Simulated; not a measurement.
# Cd2Br4, r2SCAN: a self-consistent calculation at fixed positions

Program: an electronic-structure code (development build), plane waves with its own PAW datasets. The cell is a known structure type with other elements put in, at an estimated volume, with no exact symmetry. It was generated, and needn't be a real material.

## Input

Lengths are in Å, energies in eV and positions fractional. Keys for the starting density, mixing and convergence are left out.

```yaml
crystal:
  lattice:
    - [5.85785095, 3.31236346, 0.09004427]
    - [-2.00979522, 3.41139891, -0.01685684]
    - [2.03682997, 1.12207744, 6.4263661]
  atoms:
    - { symbol: Cd, position: [0.995407, 0.011538, 0.99023] }
    - { symbol: Cd, position: [0.529881, 0.495276, 0.997518] }
    - { symbol: Br, position: [0.255626, 0.518246, 0.73347] }
    - { symbol: Br, position: [0.732359, 0.015194, 0.761677] }
    - { symbol: Br, position: [0.24035, 0.00471, 0.268846] }
    - { symbol: Br, position: [0.743199, 0.508384, 0.265059] }
kpoints:
  mp_grid: { grid: [3, 5, 3], shift: [0.0, 0.0, 0.0] }
magnetization:
  spin_polarized: false
scf:
  occupations: { method: tetrahedron }
  lower_state_search: "off"
hamiltonian:
  pseudopotentials: { kind: paw }
  xc: r2scan
basis:
  ecutwfc: 500
```

## Result

- Free energy: -27713.7764 eV per cell, -4618.9627 eV per atom (its zero depends on the PAW datasets)
- Valence electrons: 68
- k-points at the start of the run: 23
- Spin: not polarised

Electrons near each atom are the smooth valence density's integral over a sphere (radii in Å: Cd 1.40, Br 1.40). The spheres may overlap, only waves up to 11 Å⁻¹ are summed, and the values aren't ionic charges.

| Atom | Electrons |
|---|---|
| Cd 1 | 18.52 |
| Cd 2 | 18.60 |
| Br 3 | 6.07 |
| Br 4 | 6.16 |
| Br 5 | 6.06 |
| Br 6 | 6.10 |

Long-wave Fourier components of the smooth valence density, as its integral over the cell times exp(-iG·r), in electrons:

| h k l | d, Å | Re | Im |
|---|---|---|---|
| 0 0 1 | 6.394 | 34.4 | 1.32 |
| 1 0 0 | 6.297 | -0.42 | 3.71 |
| 1 0 1 | 5.576 | 0.18 | 4.77 |
| 0 1 0 | 3.959 | -0.02 | -1.42 |
| 1 0 -1 | 3.858 | 0.21 | 4.12 |
| 0 1 -1 | 3.378 | 0.38 | -2.19 |
| 1 -1 0 | 3.373 | 28.0 | -1.71 |
| 1 0 2 | 3.371 | -0.61 | 4.39 |
| 0 1 1 | 3.354 | 0.55 | -0.88 |
| 1 1 0 | 3.331 | 28.9 | -2.91 |
| 2 0 1 | 3.328 | 28.1 | -3.29 |
| 1 -1 1 | 3.258 | 14.6 | -1.51 |
| 1 1 1 | 3.199 | 15.0 | -0.78 |
| 0 0 2 | 3.197 | 15.3 | 3.33 |

This state isn't known to be the ground state.
